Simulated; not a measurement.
# NbCsO3, HSE06: a self-consistent calculation at fixed positions

Program: an electronic-structure code (development build), plane waves with its own PAW datasets. The cell is a known structure type with other elements put in, then strained and with its atoms displaced. It was generated, and needn't be a real material.

## Input

Lengths are in Å, energies in eV and positions fractional. Keys for the starting density, mixing and convergence are left out.

```yaml
crystal:
  lattice:
    - [-2.967634, -0.03434, 2.908095]
    - [-0.121998, -4.06566, -0.073828]
    - [2.965413, 0.140684, 2.905882]
  atoms:
    - { symbol: Nb, position: [0.023182, 0.988807, 0.01047] }
    - { symbol: Cs, position: [0.550646, 0.475364, 0.53046] }
    - { symbol: O, position: [0.008697, 0.49475, 0.028337] }
    - { symbol: O, position: [0.069153, 0.928216, 0.537637] }
    - { symbol: O, position: [0.577341, 0.013941, 0.962047] }
kpoints:
  mp_grid: { grid: [3, 3, 3], shift: [0, 0, 0] }
magnetization:
  spin_polarized: false
scf:
  occupations: { method: fermi_dirac }
hamiltonian:
  pseudopotentials: { kind: paw }
  xc: hse06
basis:
  ecutwfc: 420
```

## Result

The hybrid ran on the mesh above. Its free energy and density were then corrected to a 4×5×4 mesh, by adding the change that a PBE run showed between the two meshes.

- Free energy: -11934.7646 eV per cell, -2386.9529 eV per atom (its zero depends on the PAW datasets)
- Valence electrons: 40
- k-points at the start of the run: 14
- Spin: not polarised

Electrons near each atom are the smooth valence density's integral over a sphere (radii in Å: Nb 1.40, Cs 1.40, O 0.95). The spheres may overlap, only waves up to 11 Å⁻¹ are summed, and the values aren't ionic charges.

| Atom | Electrons |
|---|---|
| Nb 1 | 11.66 |
| Cs 2 | 6.86 |
| O 3 | 5.76 |
| O 4 | 5.73 |
| O 5 | 5.77 |

Long-wave Fourier components of the smooth valence density, as its integral over the cell times exp(-iG·r), in electrons:

| h k l | d, Å | Re | Im |
|---|---|---|---|
| 1 0 0 | 4.154 | 9.20 | 0.32 |
| 0 0 1 | 4.144 | 8.83 | 1.97 |
| 0 1 0 | 4.058 | 8.29 | 1.50 |
| 0 1 -1 | 3.003 | 5.63 | -3.41 |
| 1 0 -1 | 2.963 | 6.02 | 3.53 |
| 1 1 0 | 2.926 | 5.43 | 1.73 |
| 1 0 1 | 2.905 | 5.22 | 0.25 |
| 1 -1 0 | 2.880 | 2.91 | -3.85 |
| 0 1 1 | 2.806 | 4.42 | 0.35 |
| 1 1 -1 | 2.464 | -6.88 | 1.17 |
| 1 -1 1 | 2.404 | -5.50 | 4.71 |
| 1 -1 -1 | 2.328 | -6.16 | 3.76 |
| 1 1 1 | 2.323 | -7.17 | 2.62 |
| 2 0 0 | 2.077 | 11.5 | -7.10 |

This state isn't known to be the ground state.
